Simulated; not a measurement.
# Si4Hf4Pt4, a composed functional: a self-consistent calculation at fixed positions

Program: an electronic-structure code (development build), plane waves with its own PAW datasets. The cell is disordered. It was generated, and needn't be a real material.

## Input

Lengths are in Å, energies in eV and positions fractional. Keys for the starting density, mixing and convergence are left out.

```yaml
crystal:
  lattice:
    - [5.052655, 1.49993, -1.209083]
    - [0.272751, 5.564672, -0.800112]
    - [-0.000159, -0.622517, 7.296581]
  atoms:
    - { symbol: Si, position: [0.709272, 0.445628, 0.715955] }
    - { symbol: Si, position: [0.621705, 0.846497, 0.45533] }
    - { symbol: Si, position: [0.141082, 0.274284, 0.732982] }
    - { symbol: Si, position: [0.260874, 0.745188, 0.446908] }
    - { symbol: Hf, position: [0.571185, 0.279641, 0.366031] }
    - { symbol: Hf, position: [0.566414, 0.310852, 0.972401] }
    - { symbol: Hf, position: [0.037767, 0.756738, 0.724295] }
    - { symbol: Hf, position: [0.156194, 0.127276, 0.064245] }
    - { symbol: Pt, position: [0.975784, 0.489434, 0.360014] }
    - { symbol: Pt, position: [0.142687, 0.666025, 0.114121] }
    - { symbol: Pt, position: [0.652304, 0.773684, 0.097666] }
    - { symbol: Pt, position: [0.48817, 0.883725, 0.745446] }
kpoints:
  mp_grid: { grid: [4, 4, 3], shift: [0.0, 0.0, 0.0] }
magnetization:
  spin_polarized: false
scf:
  occupations: { method: tetrahedron }
  lower_state_search: "off"
hamiltonian:
  pseudopotentials: { kind: paw }
  xc: { exchange: slater, correlation: pbe }
basis:
  ecutwfc: 420
```

## Result

- Free energy: -112569.3883 eV per cell, -9380.7824 eV per atom (its zero depends on the PAW datasets)
- Valence electrons: 192
- k-points at the start of the run: 26
- Spin: not polarised

Electrons near each atom are the smooth valence density's integral over a sphere (radii in Å: Si 1.40, Hf 1.40, Pt 1.40). The spheres may overlap, only waves up to 11 Å⁻¹ are summed, and the values aren't ionic charges.

| Atom | Electrons |
|---|---|
| Si 1 | 3.90 |
| Si 2 | 4.10 |
| Si 3 | 3.85 |
| Si 4 | 4.23 |
| Hf 5 | 24.20 |
| Hf 6 | 24.31 |
| Hf 7 | 24.28 |
| Hf 8 | 24.20 |
| Pt 9 | 17.34 |
| Pt 10 | 17.27 |
| Pt 11 | 17.20 |
| Pt 12 | 17.62 |

Long-wave Fourier components of the smooth valence density, as the integral over the cell of the density times exp(-iG·r), in electrons:

| h k l | d, Å | Re | Im |
|---|---|---|---|
| 0 0 1 | 7.013 | 33.4 | -11.5 |
| 0 1 0 | 5.207 | -6.64 | 1.88 |
| 1 0 0 | 4.977 | -6.84 | -3.61 |
| 0 1 -1 | 4.526 | 41.7 | -24.3 |
| 1 0 -1 | 4.463 | -10.4 | -15.1 |
| 1 1 0 | 4.340 | -2.42 | 21.6 |
| 1 1 -1 | 4.283 | 6.71 | -15.7 |
| 0 1 1 | 3.904 | -15.9 | 12.5 |
| 1 0 1 | 3.748 | -0.94 | -9.82 |
| 0 0 2 | 3.507 | 1.78 | -5.93 |
| 1 1 1 | 3.292 | 0.03 | -6.11 |
| 1 1 -2 | 3.217 | 29.9 | -20.0 |
| 1 0 -2 | 3.151 | 6.78 | 25.8 |
| 0 1 -2 | 3.140 | -41.8 | -16.9 |

This state isn't known to be the ground state.
